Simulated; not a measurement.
# N2C4OH2, PBE: a self-consistent calculation at fixed positions

Program: an electronic-structure code (development build), plane waves with its own PAW datasets. The system is an isolated atom, molecule or cluster in a periodic box.

## Input

Lengths are in Å, energies in eV and positions fractional. Keys for the starting density, mixing and convergence are left out.

```yaml
crystal:
  lattice:
    - [11.325793, 0.0, 0.0]
    - [0.0, 12.352619, 0.0]
    - [0.0, 0.0, 11.33643]
  atoms:
    - { symbol: "N", position: [0.490761865, 0.639552622, 0.36739858] }
    - { symbol: "N", position: [0.401928891, 0.660669867, 0.434666195] }
    - { symbol: C, position: [0.379613583, 0.598289544, 0.530909513], spin: -1.0 }
    - { symbol: C, position: [0.449797769, 0.510962021, 0.55693584] }
    - { symbol: C, position: [0.546048093, 0.488502355, 0.482117402] }
    - { symbol: C, position: [0.566384882, 0.556900932, 0.385811806], spin: 1.0 }
    - { symbol: O, position: [0.620386417, 0.39810042, 0.505361545] }
    - { symbol: H, position: [0.429153272, 0.460761322, 0.63260142] }
    - { symbol: H, position: [0.587770805, 0.339330133, 0.466824613] }
kpoints:
  mp_grid: { grid: [1, 1, 1], shift: [0.0, 0.0, 0.0] }
magnetization:
  spin_polarized: true
scf:
  occupations: { method: gaussian, width: 0.0138 }
hamiltonian:
  pseudopotentials: { kind: paw }
  xc: pbe
basis:
  ecutwfc: 420
```

## Result

- Free energy: -2363.1248 eV per cell, -262.5694 eV per atom (its zero depends on the PAW datasets)
- Energy extrapolated to zero smearing: -2363.1248 eV per cell
- Valence electrons: 34
- k-points at the start of the run: 1
- Spin: collinear
- Total spin moment of the cell: about 0.0 μB

Electrons near each atom are the smooth valence density's integral over a sphere (radii in Å: N 1.02, C 1.06, O 0.95, H 0.66). The spheres may overlap, only waves up to 11 Å⁻¹ are summed, and the values aren't ionic charges. The spin moments are the program's own, from other spheres that don't overlap.

| Atom | Electrons | Spin moment, μB |
|---|---|---|
| N 1 | 5.52 | 0.04 |
| N 2 | 5.52 | -0.01 |
| C 3 | 4.42 | -0.24 |
| C 4 | 4.69 | -0.01 |
| C 5 | 4.75 | 0.02 |
| C 6 | 4.42 | 0.21 |
| O 7 | 5.98 | -0.01 |
| H 8 | 0.86 | 0.00 |
| H 9 | 1.16 | 0.00 |

Long-wave Fourier components of the smooth valence density, as its integral over the cell times exp(-iG·r), in electrons:

| h k l | d, Å | Re | Im |
|---|---|---|---|
| 0 1 0 | 12.353 | -26.3 | 7.09 |
| 0 0 1 | 11.336 | -29.1 | -5.76 |
| 1 0 0 | 11.326 | -28.2 | -0.12 |
| 0 1 1 | 8.352 | 27.5 | -1.55 |
| 0 1 -1 | 8.352 | 17.8 | -8.28 |
| 1 1 0 | 8.348 | 28.3 | -7.16 |
| 1 -1 0 | 8.348 | 15.5 | 5.66 |
| 1 0 1 | 8.012 | 24.8 | 5.24 |
| 1 0 -1 | 8.012 | 23.0 | -5.38 |
| 1 1 1 | 6.722 | -30.5 | 1.60 |
| 1 1 -1 | 6.722 | -19.1 | 8.85 |
| 1 -1 1 | 6.722 | -9.58 | -6.34 |
| 1 -1 -1 | 6.722 | -15.8 | -0.98 |
| 0 2 0 | 6.176 | 9.78 | -7.46 |

This state isn't known to be the ground state.
